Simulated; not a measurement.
# SbMn2Na3O6, r2SCAN: a self-consistent calculation at fixed positions

Program: an electronic-structure code (development build), plane waves with its own PAW datasets. The cell is strained, with displaced atoms. It was generated, and needn't be a real material.

## Input

Lengths are in Å, energies in eV and positions fractional. Keys for the starting density, mixing and convergence are left out.

```yaml
crystal:
  lattice:
    - [2.798486, 4.840317, 0.126178]
    - [2.708407, -4.788175, -0.049945]
    - [1.78868, -0.082638, -5.322467]
  atoms:
    - { symbol: Sb, position: [0.006869, 0.013543, 0.988475] }
    - { symbol: Mn, position: [0.714677, 0.356276, 0.024334] }
    - { symbol: Mn, position: [0.312578, 0.642032, 0.0318] }
    - { symbol: Na, position: [0.542504, 0.508571, 0.477938] }
    - { symbol: Na, position: [0.825009, 0.172251, 0.497144] }
    - { symbol: Na, position: [0.16838, 0.850389, 0.461587] }
    - { symbol: O, position: [0.656124, 0.966572, 0.210251] }
    - { symbol: O, position: [0.0314, 0.360509, 0.795762] }
    - { symbol: O, position: [0.402836, 0.06462, 0.759858] }
    - { symbol: O, position: [0.921445, 0.645422, 0.193115] }
    - { symbol: O, position: [0.790242, 0.768314, 0.790464] }
    - { symbol: O, position: [0.215456, 0.211238, 0.210017] }
kpoints:
  mp_grid: { grid: [4, 4, 4], shift: [0.5, 0.0, 0.0] }
magnetization:
  spin_polarized: false
scf:
  occupations: { method: fermi_dirac }
  lower_state_search: "off"
hamiltonian:
  pseudopotentials: { kind: paw }
  xc: r2scan
basis:
  ecutwfc: 500
```

## Result

- Free energy: -22183.2636 eV per cell, -1848.6053 eV per atom (its zero depends on the PAW datasets)
- Energy extrapolated to zero smearing: -22183.1107 eV per cell
- Valence electrons: 108
- k-points at the start of the run: 32
- Spin: not polarised

Electrons near each atom are the smooth valence density's integral over a sphere (radii in Å: Sb 1.40, Mn 1.40, Na 1.40, O 0.95). The spheres may overlap, only waves up to 11 Å⁻¹ are summed, and the values aren't ionic charges.

| Atom | Electrons |
|---|---|
| Sb 1 | 14.07 |
| Mn 2 | 14.61 |
| Mn 3 | 14.09 |
| Na 4 | 8.46 |
| Na 5 | 8.56 |
| Na 6 | 8.59 |
| O 7 | 5.72 |
| O 8 | 5.74 |
| O 9 | 5.60 |
| O 10 | 5.84 |
| O 11 | 5.73 |
| O 12 | 5.77 |

Long-wave Fourier components of the smooth valence density, as its integral over the cell times exp(-iG·r), in electrons:

| h k l | d, Å | Re | Im |
|---|---|---|---|
| 0 0 1 | 5.344 | 22.2 | -6.49 |
| 1 -1 0 | 4.811 | -0.17 | -1.64 |
| 1 0 0 | 4.662 | 8.78 | 5.18 |
| 0 1 0 | 4.548 | 1.68 | -1.95 |
| 0 1 1 | 4.079 | -1.90 | 2.10 |
| 1 0 1 | 4.062 | 5.47 | 0.84 |
| 1 -1 -1 | 3.643 | -1.09 | 3.35 |
| 1 -1 1 | 3.512 | -2.13 | 3.91 |
| 1 0 -1 | 3.140 | 6.09 | -1.82 |
| 0 1 -1 | 3.062 | -6.94 | -2.11 |
| 2 -1 0 | 2.772 | 8.24 | -1.29 |
| 1 1 1 | 2.703 | 6.04 | -5.37 |
| 1 -2 0 | 2.701 | 3.62 | -2.91 |
| 0 0 2 | 2.672 | 22.1 | -2.53 |

This state isn't known to be the ground state.
